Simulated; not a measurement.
# Ca2Sb2Cu2, revPBE with spin-orbit coupling: a self-consistent calculation at fixed positions

Program: an electronic-structure code (development build), plane waves with its own PAW datasets. The cell is strained, with displaced atoms. It was generated, and needn't be a real material.

## Input

Lengths are in Å, energies in eV and positions fractional. Keys for the starting density, mixing and convergence are left out.

```yaml
crystal:
  lattice:
    - [4.173553, -0.03289, -0.033794]
    - [-2.11526, 3.740922, 0.043268]
    - [-0.061848, 0.05573, 7.974664]
  atoms:
    - { symbol: Ca, position: [0.011366, 0.024501, 0.987956] }
    - { symbol: Ca, position: [0.010396, 0.004042, 0.485525] }
    - { symbol: Sb, position: [0.393673, 0.67515, 0.742962] }
    - { symbol: Sb, position: [0.750926, 0.399367, 0.249211] }
    - { symbol: Cu, position: [0.392935, 0.704507, 0.228965], spin: 1, spin_axis: [0.99994, -0.00788, -0.0081] }
    - { symbol: Cu, position: [0.695711, 0.320641, 0.753124], spin: 1, spin_axis: [0.99994, -0.00788, -0.0081] }
kpoints:
  mp_grid: { grid: [5, 5, 3], shift: [0.0, 0.0, 0.0] }
magnetization:
  noncollinear: true
  spin_orbit: true
scf:
  occupations: { method: methfessel_paxton, width: 0.0167 }
hamiltonian:
  pseudopotentials: { kind: paw_fr }
  xc: revpbe
basis:
  ecutwfc: 420
```

## Result

- Free energy: -29887.3586 eV per cell, -4981.2264 eV per atom (its zero depends on the PAW datasets)
- Energy extrapolated to zero smearing: -29887.3586 eV per cell
- Valence electrons: 88
- k-points at the start of the run: 75
- Spin: spinor wavefunctions, with every site's spin moment under 0.01 μB

Electrons near each atom are the smooth valence density's integral over a sphere (radii in Å: Ca 1.40, Sb 1.40, Cu 1.40). The spheres may overlap, only waves up to 11 Å⁻¹ are summed, and the values aren't ionic charges.

| Atom | Electrons |
|---|---|
| Ca 1 | 8.56 |
| Ca 2 | 8.54 |
| Sb 3 | 13.48 |
| Sb 4 | 13.50 |
| Cu 5 | 18.87 |
| Cu 6 | 18.85 |

Long-wave Fourier components of the smooth valence density, as the integral over the cell of the density times exp(-iG·r), in electrons:

| h k l | d, Å | Re | Im |
|---|---|---|---|
| 0 0 1 | 7.973 | 2.23 | 0.01 |
| 0 0 2 | 3.987 | -40.0 | -2.36 |
| 0 1 0 | 3.724 | -11.4 | 2.87 |
| 1 -1 0 | 3.664 | -12.3 | 5.60 |
| 1 0 0 | 3.617 | -12.6 | 8.08 |
| 0 1 1 | 3.392 | 13.4 | 1.55 |
| 0 1 -1 | 3.356 | -14.5 | -0.62 |
| 1 -1 -1 | 3.356 | -8.25 | 3.23 |
| 1 -1 1 | 3.304 | 6.50 | 0.63 |
| 1 0 -1 | 3.302 | 6.75 | 0.34 |
| 1 0 1 | 3.285 | -9.40 | -1.71 |
| 0 1 2 | 2.740 | 35.0 | -0.80 |
| 1 -1 -2 | 2.726 | 27.1 | -6.70 |
| 0 1 -2 | 2.703 | 25.2 | -6.49 |

This state isn't known to be the ground state.
